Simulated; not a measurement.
# Al8Ce4, r2SCAN: a self-consistent calculation at fixed positions

Program: an electronic-structure code (development build), plane waves with its own PAW datasets. The cell matches entry 1540243 of the Crystallography Open Database, at 1.038 times its volume per atom.

## Input

Lengths are in Å, energies in eV and positions fractional. Keys for the starting density, mixing and convergence are left out.

```yaml
crystal:
  lattice:
    - [0.0, 4.07518815, 4.07518815]
    - [8.1503763, 0.0, 8.1503763]
    - [4.07518815, 4.07518815, 0.0]
  atoms:
    - { symbol: Al, position: [0.625, 0.3125, 0.625] }
    - { symbol: Al, position: [0.625, 0.8125, 0.625] }
    - { symbol: Al, position: [0.125, 0.3125, 0.625] }
    - { symbol: Al, position: [0.125, 0.8125, 0.625] }
    - { symbol: Al, position: [0.625, 0.3125, 0.125] }
    - { symbol: Al, position: [0.625, 0.8125, 0.125] }
    - { symbol: Al, position: [0.625, 0.0625, 0.625] }
    - { symbol: Al, position: [0.625, 0.5625, 0.625] }
    - { symbol: Ce, position: [0.0, 0.0, 0.0], spin: 1.0 }
    - { symbol: Ce, position: [0.0, 0.5, 0.0], spin: 1.0 }
    - { symbol: Ce, position: [0.25, 0.125, 0.25], spin: 1.0 }
    - { symbol: Ce, position: [0.25, 0.625, 0.25], spin: 1.0 }
kpoints:
  mp_grid: { grid: [4, 2, 4], shift: [0.0, 0.5, 0.0] }
magnetization:
  spin_polarized: true
scf:
  occupations: { method: fermi_dirac, width: 0.0183 }
hamiltonian:
  pseudopotentials: { kind: paw }
  xc: r2scan
basis:
  ecutwfc: 500
```

## Result

- Free energy: -30688.2604 eV per cell, -2557.3550 eV per atom (its zero depends on the PAW datasets)
- Energy extrapolated to zero smearing: -30688.2582 eV per cell
- Valence electrons: 72
- k-points at the start of the run: 5
- Spin: collinear
- Total spin moment of the cell: about 4.2 μB

Electrons near each atom are the smooth valence density's integral over a sphere (radii in Å: Al 1.40, Ce 1.40). The spheres may overlap, only waves up to 11 Å⁻¹ are summed, and the values aren't ionic charges. The spin moments are the program's own, from other spheres that don't overlap.

| Atom | Electrons | Spin moment, μB |
|---|---|---|
| Al 1 | 2.02 | -0.01 |
| Al 2 | 2.02 | -0.01 |
| Al 3 | 2.02 | -0.01 |
| Al 4 | 2.02 | -0.01 |
| Al 5 | 2.02 | -0.01 |
| Al 6 | 2.02 | -0.01 |
| Al 7 | 2.02 | -0.02 |
| Al 8 | 2.02 | -0.02 |
| Ce 9 | 9.35 | 0.98 |
| Ce 10 | 9.35 | 0.98 |
| Ce 11 | 9.35 | 0.98 |
| Ce 12 | 9.35 | 0.98 |

Long-wave Fourier components of the smooth valence density, as its integral over the cell times exp(-iG·r), in electrons:

| h k l | d, Å | Re | Im |
|---|---|---|---|
| 0 0 1 | 4.706 | 11.2 | -11.2 |
| 0 2 0 | 4.706 | 11.2 | -11.2 |
| 1 0 0 | 4.706 | 11.2 | -11.2 |
| 1 2 1 | 4.706 | 11.2 | 11.2 |
| 0 2 -1 | 2.882 | 16.7 | 0.00 |
| 1 0 -1 | 2.882 | 16.7 | 0.00 |
| 1 2 2 | 2.882 | 16.7 | 0.00 |
| 1 4 1 | 2.882 | 16.7 | 0.00 |
| 1 -2 0 | 2.882 | 16.7 | 0.00 |
| 2 2 1 | 2.882 | 16.7 | 0.00 |
| 1 2 -1 | 2.457 | 6.33 | -6.33 |
| 1 4 0 | 2.457 | 6.36 | 6.36 |
| 2 2 0 | 2.457 | 6.34 | 6.34 |
| 2 4 1 | 2.457 | 6.33 | -6.33 |

This state isn't known to be the ground state. An open f shell has many self-consistent states, and a run often ends in a higher one.
